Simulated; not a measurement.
# Al11Hg4, r2SCAN: a self-consistent calculation at fixed positions

Program: an electronic-structure code (development build), plane waves with its own PAW datasets. The cell is a crystal's, with a point defect. It was generated, and needn't be a real material.

## Input

Lengths are in Å, energies in eV and positions fractional. Keys for the starting density, mixing and convergence are left out.

```yaml
crystal:
  lattice:
    - [0.027384, 3.748876, -0.020689]
    - [8.532614, -1.811974, -0.085061]
    - [1.89521, 0.060394, -8.633488]
  atoms:
    - { symbol: Al, position: [0.049384, 0.993469, 0.842332] }
    - { symbol: Al, position: [0.858304, 0.751481, 0.653813] }
    - { symbol: Al, position: [0.52929, 0.004067, 0.103623] }
    - { symbol: Al, position: [0.722845, 0.485772, 0.962221] }
    - { symbol: Hg, position: [0.997068, 0.99923, 0.357638] }
    - { symbol: Al, position: [0.268598, 0.480408, 0.697016] }
    - { symbol: Al, position: [0.13926, 0.2449, 0.500818] }
    - { symbol: Hg, position: [0.364157, 0.766646, 0.907841] }
    - { symbol: Al, position: [0.241229, 0.501848, 0.207622] }
    - { symbol: Al, position: [0.506997, 0.012239, 0.586988] }
    - { symbol: Hg, position: [0.757156, 0.506929, 0.449527] }
    - { symbol: Al, position: [0.637559, 0.25752, 0.278988] }
    - { symbol: Al, position: [0.410925, 0.745549, 0.386718] }
    - { symbol: Hg, position: [0.132013, 0.258817, 0.988301] }
    - { symbol: Al, position: [0.894104, 0.762216, 0.158621] }
kpoints:
  mp_grid: { grid: [5, 2, 2], shift: [0.5, 0.0, 0.0] }
magnetization:
  spin_polarized: false
scf:
  occupations: { method: fermi_dirac }
  lower_state_search: "off"
hamiltonian:
  pseudopotentials: { kind: paw }
  xc: r2scan
basis:
  ecutwfc: 500
```

## Result

- Free energy: -61251.3195 eV per cell, -4083.4213 eV per atom (its zero depends on the PAW datasets)
- Energy extrapolated to zero smearing: -61251.2162 eV per cell
- Valence electrons: 113
- k-points at the start of the run: 12
- Spin: not polarised

Electrons near each atom are the smooth valence density's integral over a sphere (radii in Å: Al 1.40, Hg 1.40). The spheres may overlap, only waves up to 11 Å⁻¹ are summed, and the values aren't ionic charges.

| Atom | Electrons |
|---|---|
| Al 1 | 2.04 |
| Al 2 | 1.95 |
| Al 3 | 2.02 |
| Al 4 | 2.00 |
| Hg 5 | 18.87 |
| Al 6 | 1.89 |
| Al 7 | 2.12 |
| Hg 8 | 18.83 |
| Al 9 | 2.07 |
| Al 10 | 2.08 |
| Hg 11 | 18.86 |
| Al 12 | 2.11 |
| Al 13 | 2.13 |
| Hg 14 | 18.76 |
| Al 15 | 2.12 |

Long-wave Fourier components of the smooth valence density, as its integral over the cell times exp(-iG·r), in electrons:

| h k l | d, Å | Re | Im |
|---|---|---|---|
| 0 0 1 | 8.611 | 3.45 | -10.5 |
| 0 1 0 | 8.327 | 1.06 | 2.60 |
| 0 1 1 | 6.800 | -2.98 | -9.07 |
| 0 1 -1 | 5.408 | 13.4 | 3.30 |
| 0 0 2 | 4.306 | 29.7 | 38.3 |
| 0 1 2 | 4.233 | -25.6 | -2.82 |
| 0 2 0 | 4.163 | 1.45 | 4.25 |
| 0 2 1 | 4.130 | -50.1 | -16.9 |
| 1 0 0 | 3.666 | 14.6 | -7.04 |
| 1 -1 0 | 3.648 | 12.8 | 4.54 |
| 0 1 -2 | 3.515 | -3.33 | -14.7 |
| 0 2 -1 | 3.456 | -42.2 | 26.9 |
| 1 0 1 | 3.449 | 4.27 | -44.7 |
| 1 -1 -1 | 3.407 | 0.53 | 42.1 |

This state isn't known to be the ground state.
